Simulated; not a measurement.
# Sr2Mg2F8, BLYP: a self-consistent calculation at fixed positions

Program: an electronic-structure code (development build), plane waves with its own PAW datasets. The cell is strained, with displaced atoms. It was generated, and needn't be a real material.

## Input

Lengths are in Å, energies in eV and positions fractional. Keys for the starting density, mixing and convergence are left out.

```yaml
crystal:
  lattice:
    - [3.90552, -0.048999, -0.01735]
    - [2.042918, -7.128297, -0.018973]
    - [0.024846, -0.008015, -5.612441]
  atoms:
    - { symbol: Sr, position: [0.355118, 0.316081, 0.958203] }
    - { symbol: Sr, position: [0.657043, 0.688339, 0.449821] }
    - { symbol: Mg, position: [0.913521, 0.1738, 0.40338] }
    - { symbol: Mg, position: [0.081945, 0.838989, 0.904759] }
    - { symbol: F, position: [0.837083, 0.320708, 0.677457] }
    - { symbol: F, position: [0.16671, 0.675498, 0.19173] }
    - { symbol: F, position: [0.027332, 0.931449, 0.573604] }
    - { symbol: F, position: [0.963601, 0.070791, 0.071633] }
    - { symbol: F, position: [0.794796, 0.395023, 0.207762] }
    - { symbol: F, position: [0.213258, 0.59769, 0.710295] }
    - { symbol: F, position: [0.437768, 0.164546, 0.379837] }
    - { symbol: F, position: [0.579414, 0.836643, 0.887099] }
kpoints:
  mp_grid: { grid: [5, 3, 3], shift: [0.5, 0.0, 0.5] }
magnetization:
  spin_polarized: false
scf:
  occupations: { method: gaussian, width: 0.0766 }
  lower_state_search: "off"
hamiltonian:
  pseudopotentials: { kind: paw }
  xc: blyp
basis:
  ecutwfc: 420
```

## Result

- Free energy: -17476.8927 eV per cell, -1456.4077 eV per atom (its zero depends on the PAW datasets)
- Energy extrapolated to zero smearing: -17476.8927 eV per cell
- Valence electrons: 96
- k-points at the start of the run: 23
- Spin: not polarised

Electrons near each atom are the smooth valence density's integral over a sphere (radii in Å: Sr 1.40, Mg 1.40, F 0.96). The spheres may overlap, only waves up to 11 Å⁻¹ are summed, and the values aren't ionic charges.

| Atom | Electrons |
|---|---|
| Sr 1 | 8.04 |
| Sr 2 | 8.03 |
| Mg 3 | 10.39 |
| Mg 4 | 10.15 |
| F 5 | 6.77 |
| F 6 | 6.76 |
| F 7 | 6.78 |
| F 8 | 6.79 |
| F 9 | 6.78 |
| F 10 | 6.76 |
| F 11 | 6.77 |
| F 12 | 6.77 |

Long-wave Fourier components of the smooth valence density, as its integral over the cell times exp(-iG·r), in electrons:

| h k l | d, Å | Re | Im |
|---|---|---|---|
| 0 1 0 | 7.102 | 4.87 | -0.71 |
| 0 0 1 | 5.612 | -0.06 | -0.79 |
| 0 1 1 | 4.409 | -10.5 | 6.34 |
| 0 1 -1 | 4.398 | 11.7 | 5.54 |
| 1 1 0 | 3.789 | 20.3 | 0.82 |
| 1 0 0 | 3.741 | 16.8 | 1.23 |
| 0 2 0 | 3.551 | -17.2 | 0.75 |
| 1 1 1 | 3.154 | -4.94 | 8.24 |
| 1 1 -1 | 3.127 | 4.89 | 7.78 |
| 1 0 1 | 3.124 | 5.41 | -8.79 |
| 1 0 -1 | 3.102 | -6.18 | -9.24 |
| 1 2 0 | 3.050 | -2.08 | -0.85 |
| 0 2 1 | 3.005 | -15.9 | 16.8 |
| 0 2 -1 | 2.997 | 18.0 | 13.9 |

This state isn't known to be the ground state.
